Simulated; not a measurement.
# Bi2In2Te4, PBE: a self-consistent calculation at fixed positions

Program: an electronic-structure code (development build), plane waves with its own PAW datasets. The cell is a known structure type with other elements put in, then strained and with its atoms displaced. It was generated, and needn't be a real material.

## Input

Lengths are in Å, energies in eV and positions fractional. Keys for the starting density, mixing and convergence are left out.

```yaml
crystal:
  lattice:
    - [-4.231836, 4.223348, 3.751845]
    - [4.206895, -4.200809, 3.697442]
    - [4.248591, 4.217563, -3.72602]
  atoms:
    - { symbol: Bi, position: [0.233188, 0.261018, 0.02433] }
    - { symbol: Bi, position: [0.748973, 0.751136, 0.024392] }
    - { symbol: In, position: [0.776287, 0.267768, 0.507259] }
    - { symbol: In, position: [0.250775, 0.735568, 0.530908] }
    - { symbol: Te, position: [0.731571, 0.197541, 0.870272] }
    - { symbol: Te, position: [0.194801, 0.330625, 0.510247] }
    - { symbol: Te, position: [0.281469, 0.803911, 0.158318] }
    - { symbol: Te, position: [0.81279, 0.69844, 0.52953] }
kpoints:
  mp_grid: { grid: [3, 3, 3], shift: [0.0, 0.5, 0.0] }
magnetization:
  spin_polarized: false
scf:
  occupations: { method: fermi_dirac }
  lower_state_search: "off"
hamiltonian:
  pseudopotentials: { kind: paw }
  xc: pbe
basis:
  ecutwfc: 420
```

## Result

- Free energy: -63908.5860 eV per cell, -7988.5732 eV per atom (its zero depends on the PAW datasets)
- Energy extrapolated to zero smearing: -63908.4967 eV per cell
- Valence electrons: 120
- k-points at the start of the run: 14
- Spin: not polarised

Electrons near each atom are the smooth valence density's integral over a sphere (radii in Å: Bi 1.40, In 1.40, Te 1.40). The spheres may overlap, only waves up to 11 Å⁻¹ are summed, and the values aren't ionic charges.

| Atom | Electrons |
|---|---|
| Bi 1 | 12.63 |
| Bi 2 | 12.61 |
| In 3 | 11.44 |
| In 4 | 11.46 |
| Te 5 | 14.04 |
| Te 6 | 14.11 |
| Te 7 | 14.02 |
| Te 8 | 14.02 |

Long-wave Fourier components of the smooth valence density, as its integral over the cell times exp(-iG·r), in electrons:

| h k l | d, Å | Re | Im |
|---|---|---|---|
| 0 0 1 | 5.986 | -7.53 | 0.73 |
| 1 -1 0 | 5.962 | -4.95 | 6.22 |
| 1 0 -1 | 5.608 | 7.95 | 0.19 |
| 1 0 0 | 5.602 | 8.44 | -0.13 |
| 0 1 0 | 5.571 | -4.89 | 1.02 |
| 0 1 -1 | 5.568 | 0.81 | -0.50 |
| 1 -1 -1 | 4.228 | 10.6 | 1.98 |
| 1 -1 1 | 4.220 | 6.06 | -1.73 |
| 1 1 -1 | 3.724 | 6.34 | -2.55 |
| 1 0 -2 | 3.380 | 29.9 | 4.89 |
| 2 -1 -1 | 3.378 | -30.2 | -2.70 |
| 1 0 1 | 3.376 | -25.6 | 3.57 |
| 2 -1 0 | 3.375 | 19.8 | 1.32 |
| 0 1 1 | 3.371 | 26.3 | -3.33 |

This state isn't known to be the ground state.
